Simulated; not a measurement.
# CdTiC2O6, a composed functional: a self-consistent calculation at fixed positions

Program: an electronic-structure code (development build), plane waves with its own PAW datasets. The cell is a known structure type with other elements put in, at an estimated volume. It was generated, and needn't be a real material.

## Input

Lengths are in Å, energies in eV and positions fractional. Keys for the starting density, mixing and convergence are left out.

```yaml
crystal:
  lattice:
    - [2.38110834, 4.12419755, 0.0]
    - [-2.38110834, 4.12419755, 0.0]
    - [0.0, -2.74946503, 5.19753485]
  atoms:
    - { symbol: Cd, position: [0.0, 0.0, 0.0] }
    - { symbol: Ti, position: [0.5, 0.5, 0.5] }
    - { symbol: C, position: [0.2435, 0.2435, 0.7305] }
    - { symbol: C, position: [0.7565, 0.7565, 0.2695] }
    - { symbol: O, position: [0.7618, 0.7662, 0.8367] }
    - { symbol: O, position: [0.3087, 0.7618, 0.8367] }
    - { symbol: O, position: [0.7662, 0.3087, 0.8367] }
    - { symbol: O, position: [0.2382, 0.2338, 0.1633] }
    - { symbol: O, position: [0.6913, 0.2382, 0.1633] }
    - { symbol: O, position: [0.2338, 0.6913, 0.1633] }
kpoints:
  mp_grid: { grid: [5, 5, 4], shift: [0.0, 0.0, 0.5] }
magnetization:
  spin_polarized: false
scf:
  occupations: { method: fermi_dirac }
  lower_state_search: "off"
hamiltonian:
  pseudopotentials: { kind: paw }
  xc:
    exchange: { pbe: { weight: 1.0, kappa: 0.743, mu: 0.217 } }
    correlation: pbe
total_charge: -2
basis:
  ecutwfc: 420
```

## Result

- Free energy: -14597.9689 eV per cell, -1459.7969 eV per atom (its zero depends on the PAW datasets)
- Energy extrapolated to zero smearing: -14597.8569 eV per cell
- Valence electrons: 78
- k-points at the start of the run: 50
- Spin: not polarised

Electrons near each atom are the smooth valence density's integral over a sphere (radii in Å: Cd 1.40, Ti 1.40, C 1.06, O 0.95). The spheres may overlap, only waves up to 11 Å⁻¹ are summed, and the values aren't ionic charges.

| Atom | Electrons |
|---|---|
| Cd 1 | 23.09 |
| Ti 2 | 11.06 |
| C 3 | 3.05 |
| C 4 | 3.05 |
| O 5 | 5.81 |
| O 6 | 5.81 |
| O 7 | 5.81 |
| O 8 | 5.81 |
| O 9 | 5.81 |
| O 10 | 5.81 |

Long-wave Fourier components of the smooth valence density, as its integral over the cell times exp(-iG·r), in electrons:

| h k l | d, Å | Re | Im |
|---|---|---|---|
| 0 0 1 | 5.197 | 23.5 | 0.00 |
| 1 0 0 | 3.987 | 5.13 | 0.00 |
| 0 1 0 | 3.987 | 5.13 | 0.00 |
| 1 1 -1 | 3.987 | 5.13 | 0.00 |
| 1 0 -1 | 3.646 | 25.7 | 0.00 |
| 1 1 0 | 3.646 | 25.7 | 0.00 |
| 0 1 -1 | 3.646 | 25.7 | 0.00 |
| 1 0 1 | 2.833 | 14.8 | 0.00 |
| 0 1 1 | 2.833 | 14.8 | 0.00 |
| 1 1 -2 | 2.833 | 14.8 | 0.00 |
| 0 0 2 | 2.599 | 3.78 | 0.00 |
| 0 1 -2 | 2.487 | 13.8 | 0.00 |
| 1 0 -2 | 2.487 | 13.8 | 0.00 |
| 1 1 1 | 2.487 | 13.8 | 0.00 |

This state isn't known to be the ground state.
